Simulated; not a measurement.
# O3CeCr, r2SCAN with spin-orbit coupling: a self-consistent calculation at fixed positions

Program: an electronic-structure code (development build), plane waves with its own PAW datasets. The cell is a known structure type with other elements put in, at an estimated volume. It was generated, and needn't be a real material.

## Input

Lengths are in Å, energies in eV and positions fractional. Keys for the starting density, mixing and convergence are left out.

```yaml
crystal:
  lattice:
    - [3.918766, 0.0, 0.0]
    - [0.0, 3.918766, 0.0]
    - [0.0, 0.0, 3.918766]
  atoms:
    - { symbol: O, position: [0.5, 0.5, 0.0] }
    - { symbol: O, position: [0.0, 0.5, 0.5] }
    - { symbol: O, position: [0.5, 0.0, 0.5] }
    - { symbol: Ce, position: [0.0, 0.0, 0.0], spin: 1, spin_axis: [0.0, 0.0, 1.0] }
    - { symbol: Cr, position: [0.5, 0.5, 0.5], spin: -3, spin_axis: [0.0, 0.0, 1.0] }
kpoints:
  mp_grid: { grid: [5, 5, 5], shift: [0.5, 0.5, 0.5] }
magnetization:
  noncollinear: true
  spin_orbit: true
scf:
  occupations: { method: fermi_dirac }
hamiltonian:
  pseudopotentials: { kind: paw_fr }
  xc: r2scan
basis:
  ecutwfc: 500
```

## Result

- Free energy: -11669.8140 eV per cell, -2333.9628 eV per atom (its zero depends on the PAW datasets)
- Energy extrapolated to zero smearing: -11669.8050 eV per cell
- Valence electrons: 44
- k-points at the start of the run: 18
- Spin: spinor wavefunctions
- Total spin moment of the cell: about (0.0, 0.0, -2.0) μB

Electrons near each atom are the smooth valence density's integral over a sphere (radii in Å: O 0.95, Ce 1.40, Cr 1.40). The spheres may overlap, only waves up to 11 Å⁻¹ are summed, and the values aren't ionic charges. The spin moments are the program's own, under a smooth weight round each atom that overlaps its neighbours', so an atom can show some of a neighbour's spin and they needn't add up to the total.

| Atom | Electrons | Spin moment (x, y, z), μB |
|---|---|---|
| O 1 | 5.76 | 0.00, 0.00, -0.29 |
| O 2 | 5.76 | 0.00, 0.00, -0.29 |
| O 3 | 5.76 | 0.00, 0.00, -0.29 |
| Ce 4 | 9.13 | 0.00, 0.00, 0.87 |
| Cr 5 | 14.32 | 0.00, 0.00, -2.50 |

Long-wave Fourier components of the smooth valence density, as the integral over the cell of the density times exp(-iG·r), in electrons:

| h k l | d, Å | Re | Im |
|---|---|---|---|
| 0 0 1 | 3.919 | -9.37 | 0.00 |
| 0 1 0 | 3.919 | -9.37 | 0.00 |
| 1 0 0 | 3.919 | -9.37 | 0.00 |
| 0 1 1 | 2.771 | 8.47 | 0.00 |
| 0 1 -1 | 2.771 | 8.47 | 0.00 |
| 1 0 1 | 2.771 | 8.47 | 0.00 |
| 1 0 -1 | 2.771 | 8.47 | 0.00 |
| 1 1 0 | 2.771 | 8.47 | 0.00 |
| 1 -1 0 | 2.771 | 8.47 | 0.00 |
| 1 1 1 | 2.263 | 5.68 | 0.00 |
| 1 1 -1 | 2.263 | 5.68 | 0.00 |
| 1 -1 1 | 2.263 | 5.68 | 0.00 |
| 1 -1 -1 | 2.263 | 5.68 | 0.00 |
| 0 0 2 | 1.959 | 16.7 | 0.00 |

A later search on this cell and these settings reached a state 5.3 meV per atom lower, so the state above isn't the ground state. An open f shell has many self-consistent states, and a run often ends in a higher one.
